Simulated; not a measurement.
# Se4MnRh2F6CdTi, r2SCAN: a self-consistent calculation at fixed positions

Program: an electronic-structure code (development build), plane waves with its own PAW datasets. The cell is a stack of two films. It was generated, and needn't be a real material.

## Input

Lengths are in Å, energies in eV and positions fractional. Keys for the starting density, mixing and convergence are left out.

```yaml
crystal:
  lattice:
    - [6.058456, -0.015922, -0.028238]
    - [2.436778, -4.896689, -0.017382]
    - [-0.048056, 0.012973, 10.24086]
  atoms:
    - { symbol: Se, position: [0.41729, 0.064906, 0.359039] }
    - { symbol: Se, position: [0.998894, 0.793614, 0.497991] }
    - { symbol: Se, position: [0.185756, 0.68004, 0.088608] }
    - { symbol: Se, position: [0.773487, 0.359901, 0.226626] }
    - { symbol: Mn, position: [0.081289, 0.47421, 0.281951] }
    - { symbol: Rh, position: [0.879144, 0.088713, 0.028895] }
    - { symbol: Rh, position: [0.491083, 0.767218, 0.156628] }
    - { symbol: F, position: [0.412239, 0.687917, 0.601757] }
    - { symbol: F, position: [0.202893, 0.720167, 0.855733] }
    - { symbol: F, position: [0.277768, 0.211191, 0.749773] }
    - { symbol: F, position: [0.91326, 0.693065, 0.688699] }
    - { symbol: F, position: [0.808445, 0.315324, 0.819687] }
    - { symbol: F, position: [0.749731, 0.810936, 0.916082] }
    - { symbol: Cd, position: [0.010476, 0.507868, 0.83244] }
    - { symbol: Ti, position: [0.663992, 0.181121, 0.648705] }
kpoints:
  mp_grid: { grid: [4, 4, 2], shift: [0.5, 0.5, 0.5] }
magnetization:
  spin_polarized: false
scf:
  occupations: { method: fermi_dirac }
  lower_state_search: "off"
hamiltonian:
  pseudopotentials: { kind: paw }
  xc: r2scan
basis:
  ecutwfc: 500
```

## Result

- Free energy: -54269.0949 eV per cell, -3617.9397 eV per atom (its zero depends on the PAW datasets)
- Energy extrapolated to zero smearing: -54268.8782 eV per cell
- Valence electrons: 187
- k-points at the start of the run: 16
- Spin: not polarised

Electrons near each atom are the smooth valence density's integral over a sphere (radii in Å: Se 1.40, Mn 1.40, Rh 1.40, F 0.96, Cd 1.40, Ti 1.40). The spheres may overlap, only waves up to 11 Å⁻¹ are summed, and the values aren't ionic charges.

| Atom | Electrons |
|---|---|
| Se 1 | 14.88 |
| Se 2 | 14.73 |
| Se 3 | 15.35 |
| Se 4 | 15.33 |
| Mn 5 | 14.36 |
| Rh 6 | 16.08 |
| Rh 7 | 16.37 |
| F 8 | 6.58 |
| F 9 | 6.71 |
| F 10 | 6.73 |
| F 11 | 6.89 |
| F 12 | 6.76 |
| F 13 | 6.76 |
| Cd 14 | 20.24 |
| Ti 15 | 10.13 |

Long-wave Fourier components of the smooth valence density, as its integral over the cell times exp(-iG·r), in electrons:

| h k l | d, Å | Re | Im |
|---|---|---|---|
| 0 0 1 | 10.241 | 20.1 | -7.76 |
| 1 0 0 | 5.417 | 32.0 | 3.67 |
| 0 0 2 | 5.120 | -23.7 | -3.72 |
| 0 1 0 | 4.890 | -14.7 | 18.7 |
| 1 1 0 | 4.875 | -4.14 | 14.7 |
| 1 0 -1 | 4.803 | 21.6 | -11.5 |
| 1 0 1 | 4.774 | 7.10 | 24.1 |
| 0 1 -1 | 4.417 | -10.4 | 9.33 |
| 1 1 -1 | 4.417 | 35.3 | -4.38 |
| 0 1 1 | 4.409 | -9.43 | 0.29 |
| 1 1 1 | 4.386 | -4.46 | -16.3 |
| 1 0 -2 | 3.735 | -0.51 | -18.4 |
| 1 0 2 | 3.708 | 13.1 | 19.2 |
| 1 1 -2 | 3.546 | 35.1 | 68.3 |

This state isn't known to be the ground state.
